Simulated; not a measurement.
# FeKS2O8, a composed functional: a self-consistent calculation at fixed positions

Program: an electronic-structure code (development build), plane waves with its own PAW datasets. The cell is strained, with displaced atoms. It was generated, and needn't be a real material.

## Input

Lengths are in Å, energies in eV and positions fractional. Keys for the starting density, mixing and convergence are left out.

```yaml
crystal:
  lattice:
    - [4.047261, 2.533771, -0.030652]
    - [4.060953, -2.55539, -0.002424]
    - [0.695195, 0.04103, -7.797587]
  atoms:
    - { symbol: Fe, position: [0.985313, 0.006442, 0.012636] }
    - { symbol: K, position: [0.003469, 0.002985, 0.488839] }
    - { symbol: S, position: [0.365645, 0.369894, 0.790491] }
    - { symbol: S, position: [0.63909, 0.628378, 0.193288] }
    - { symbol: O, position: [0.247, 0.235531, 0.929418] }
    - { symbol: O, position: [0.768908, 0.774738, 0.075423] }
    - { symbol: O, position: [0.33717, 0.314662, 0.633718] }
    - { symbol: O, position: [0.694599, 0.673422, 0.365114] }
    - { symbol: O, position: [0.724913, 0.225654, 0.821981] }
    - { symbol: O, position: [0.745979, 0.307953, 0.175209] }
    - { symbol: O, position: [0.309071, 0.758555, 0.186496] }
    - { symbol: O, position: [0.246148, 0.733232, 0.813731] }
kpoints:
  mp_grid: { grid: [4, 4, 3], shift: [0.0, 0.0, 0.5] }
magnetization:
  spin_polarized: false
scf:
  occupations: { method: fermi_dirac }
  lower_state_search: "off"
hamiltonian:
  pseudopotentials: { kind: paw }
  xc:
    exchange: { pbe: { weight: 1.0, kappa: 0.796, mu: 0.1671 } }
    correlation: lyp
basis:
  ecutwfc: 420
```

## Result

- Free energy: -12278.6925 eV per cell, -1023.2244 eV per atom (its zero depends on the PAW datasets)
- Energy extrapolated to zero smearing: -12278.5888 eV per cell
- Valence electrons: 85
- k-points at the start of the run: 26
- Spin: not polarised

Electrons near each atom are the smooth valence density's integral over a sphere (radii in Å: Fe 1.40, K 1.40, S 1.32, O 0.95). The spheres may overlap, only waves up to 11 Å⁻¹ are summed, and the values aren't ionic charges.

| Atom | Electrons |
|---|---|
| Fe 1 | 16.29 |
| K 2 | 7.82 |
| S 3 | 10.45 |
| S 4 | 11.54 |
| O 5 | 6.02 |
| O 6 | 6.15 |
| O 7 | 6.17 |
| O 8 | 5.98 |
| O 9 | 5.83 |
| O 10 | 6.09 |
| O 11 | 6.04 |
| O 12 | 5.77 |

Long-wave Fourier components of the smooth valence density, as its integral over the cell times exp(-iG·r), in electrons:

| h k l | d, Å | Re | Im |
|---|---|---|---|
| 0 0 1 | 7.794 | 22.2 | -1.72 |
| 0 1 0 | 4.317 | 10.1 | -0.43 |
| 1 0 0 | 4.293 | 8.35 | 1.90 |
| 1 1 0 | 4.037 | 21.4 | 0.01 |
| 0 0 2 | 3.897 | 5.08 | -1.88 |
| 1 0 1 | 3.857 | 23.9 | 0.58 |
| 0 1 1 | 3.843 | 24.5 | -0.35 |
| 1 1 1 | 3.729 | -6.46 | -0.01 |
| 0 1 -1 | 3.714 | -7.02 | -0.82 |
| 1 0 -1 | 3.670 | -8.12 | 2.97 |
| 1 1 -1 | 3.456 | 24.5 | 0.88 |
| 1 0 2 | 2.974 | 22.1 | 1.73 |
| 0 1 2 | 2.953 | 20.9 | -1.72 |
| 1 1 2 | 2.944 | 2.62 | 0.21 |

This state isn't known to be the ground state.
